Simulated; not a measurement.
# B6N6Li2Ca, r2SCAN: a self-consistent calculation at fixed positions

Program: an electronic-structure code (development build), plane waves with its own PAW datasets. The system is an isolated atom, molecule or cluster in a periodic box.

## Input

Lengths are in Å, energies in eV and positions fractional. Keys for the starting density, mixing and convergence are left out.

```yaml
crystal:
  lattice:
    - [12.401924, 0.0, 0.0]
    - [0.0, 12.401924, 0.0]
    - [0.0, 0.0, 12.401924]
  atoms:
    - { symbol: B, position: [0.642275249, 0.357724751, 0.357724751] }
    - { symbol: "N", position: [0.535853363, 0.357724751, 0.357724751] }
    - { symbol: B, position: [0.357724751, 0.642275249, 0.642275249] }
    - { symbol: B, position: [0.357724751, 0.642275249, 0.357724751] }
    - { symbol: B, position: [0.357724751, 0.357724751, 0.642275249] }
    - { symbol: Li, position: [0.357724751, 0.357724751, 0.357724751] }
    - { symbol: Ca, position: [0.5, 0.5, 0.5] }
    - { symbol: "N", position: [0.357724751, 0.535853363, 0.357724751] }
    - { symbol: "N", position: [0.464146637, 0.642275249, 0.642275249] }
    - { symbol: "N", position: [0.642275249, 0.464146637, 0.642275249] }
    - { symbol: "N", position: [0.357724751, 0.357724751, 0.535853363] }
    - { symbol: "N", position: [0.642275249, 0.642275249, 0.464146637] }
    - { symbol: B, position: [0.642275249, 0.642275249, 0.357724751] }
    - { symbol: B, position: [0.642275249, 0.357724751, 0.642275249] }
    - { symbol: Li, position: [0.642275249, 0.642275249, 0.642275249] }
kpoints:
  mp_grid: { grid: [1, 1, 1], shift: [0.0, 0.0, 0.0] }
magnetization:
  spin_polarized: false
scf:
  occupations: { method: gaussian, width: 0.0525 }
  lower_state_search: "off"
hamiltonian:
  pseudopotentials: { kind: paw }
  xc: r2scan
basis:
  ecutwfc: 500
```

## Result

- Free energy: -5459.9682 eV per cell, -363.9979 eV per atom (its zero depends on the PAW datasets)
- Energy extrapolated to zero smearing: -5459.9240 eV per cell
- Valence electrons: 64
- k-points at the start of the run: 1
- Spin: not polarised

Electrons near each atom are the smooth valence density's integral over a sphere (radii in Å: B 1.15, N 1.02, Li 1.40, Ca 1.40). The spheres may overlap, only waves up to 11 Å⁻¹ are summed, and the values aren't ionic charges.

| Atom | Electrons |
|---|---|
| B 1 | 3.13 |
| N 2 | 4.91 |
| B 3 | 3.13 |
| B 4 | 3.13 |
| B 5 | 3.13 |
| Li 6 | 2.55 |
| Ca 7 | 8.42 |
| N 8 | 4.91 |
| N 9 | 4.91 |
| N 10 | 4.91 |
| N 11 | 4.91 |
| N 12 | 4.91 |
| B 13 | 3.13 |
| B 14 | 3.13 |
| Li 15 | 2.55 |

Long-wave Fourier components of the smooth valence density, as its integral over the cell times exp(-iG·r), in electrons:

| h k l | d, Å | Re | Im |
|---|---|---|---|
| 0 0 1 | 12.402 | -45.8 | 0.00 |
| 0 1 0 | 12.402 | -45.8 | 0.00 |
| 1 0 0 | 12.402 | -45.8 | 0.00 |
| 0 1 1 | 8.770 | 30.8 | 0.00 |
| 0 1 -1 | 8.770 | 35.5 | 0.00 |
| 1 0 1 | 8.770 | 30.8 | 0.00 |
| 1 0 -1 | 8.770 | 35.5 | 0.00 |
| 1 1 0 | 8.770 | 30.8 | 0.00 |
| 1 -1 0 | 8.770 | 35.5 | 0.00 |
| 1 1 1 | 7.160 | -13.4 | 0.00 |
| 1 1 -1 | 7.160 | -28.2 | 0.00 |
| 1 -1 1 | 7.160 | -28.2 | 0.00 |
| 1 -1 -1 | 7.160 | -28.2 | 0.00 |
| 0 0 2 | 6.201 | 9.04 | 0.00 |

This state isn't known to be the ground state.
